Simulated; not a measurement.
# I6Cs2LiTb, PBE: a self-consistent calculation at fixed positions

Program: an electronic-structure code (development build), plane waves with its own PAW datasets. The cell is a known structure type with other elements put in, at an estimated volume. It was generated, and needn't be a real material.

## Input

Lengths are in Å, energies in eV and positions fractional. Keys for the starting density, mixing and convergence are left out.

```yaml
crystal:
  lattice:
    - [0.0, 5.80992186, 5.80992186]
    - [5.80992186, 0.0, 5.80992186]
    - [5.80992186, 5.80992186, 0.0]
  atoms:
    - { symbol: I, position: [0.75, 0.25, 0.25] }
    - { symbol: I, position: [0.25, 0.75, 0.25] }
    - { symbol: I, position: [0.25, 0.75, 0.75] }
    - { symbol: I, position: [0.75, 0.25, 0.75] }
    - { symbol: I, position: [0.25, 0.25, 0.75] }
    - { symbol: I, position: [0.75, 0.75, 0.25] }
    - { symbol: Cs, position: [0.25, 0.25, 0.25] }
    - { symbol: Cs, position: [0.75, 0.75, 0.75] }
    - { symbol: Li, position: [0.5, 0.5, 0.5] }
    - { symbol: Tb, position: [0.0, 0.0, 0.0] }
kpoints:
  mp_grid: { grid: [3, 3, 3], shift: [0.0, 0.0, 0.0] }
magnetization:
  spin_polarized: true
scf:
  occupations: { method: gaussian, width: 0.0139 }
hamiltonian:
  pseudopotentials: { kind: paw }
  xc: pbe
basis:
  ecutwfc: 420
```

## Result

- Free energy: -66581.4881 eV per cell, -6658.1488 eV per atom (its zero depends on the PAW datasets)
- Energy extrapolated to zero smearing: -66581.4881 eV per cell
- Valence electrons: 142
- k-points at the start of the run: 4
- Spin: collinear
- Total spin moment of the cell: about 5.9 μB

Electrons near each atom are the smooth valence density's integral over a sphere (radii in Å: I 1.40, Cs 1.40, Li 1.40, Tb 1.40). The spheres may overlap, only waves up to 11 Å⁻¹ are summed, and the values aren't ionic charges. The spin moments are the program's own, from other spheres that don't overlap.

| Atom | Electrons | Spin moment, μB |
|---|---|---|
| I 1 | 15.18 | 0.01 |
| I 2 | 15.18 | 0.01 |
| I 3 | 15.18 | 0.01 |
| I 4 | 15.18 | 0.01 |
| I 5 | 15.18 | 0.01 |
| I 6 | 15.18 | 0.01 |
| Cs 7 | 6.68 | 0.00 |
| Cs 8 | 6.68 | 0.00 |
| Li 9 | 2.53 | 0.00 |
| Tb 10 | 16.83 | 5.83 |

Long-wave Fourier components of the smooth valence density, as its integral over the cell times exp(-iG·r), in electrons:

| h k l | d, Å | Re | Im |
|---|---|---|---|
| 0 0 1 | 6.709 | 14.2 | 0.00 |
| 0 1 0 | 6.709 | 14.2 | 0.00 |
| 1 0 0 | 6.709 | 14.2 | 0.00 |
| 1 1 1 | 6.709 | 14.2 | 0.00 |
| 0 1 1 | 5.810 | 34.8 | 0.00 |
| 1 0 1 | 5.810 | 34.8 | 0.00 |
| 1 1 0 | 5.810 | 34.8 | 0.00 |
| 1 2 1 | 4.108 | 0.28 | 0.00 |
| 2 1 1 | 4.108 | 0.28 | 0.00 |
| 0 1 -1 | 4.108 | 0.28 | 0.00 |
| 1 0 -1 | 4.108 | 0.28 | 0.00 |
| 1 1 2 | 4.108 | 0.28 | 0.00 |
| 1 -1 0 | 4.108 | 0.28 | 0.00 |
| 0 1 2 | 3.503 | 10.8 | 0.00 |

This state isn't known to be the ground state. An open f shell has many self-consistent states, and a run often ends in a higher one.
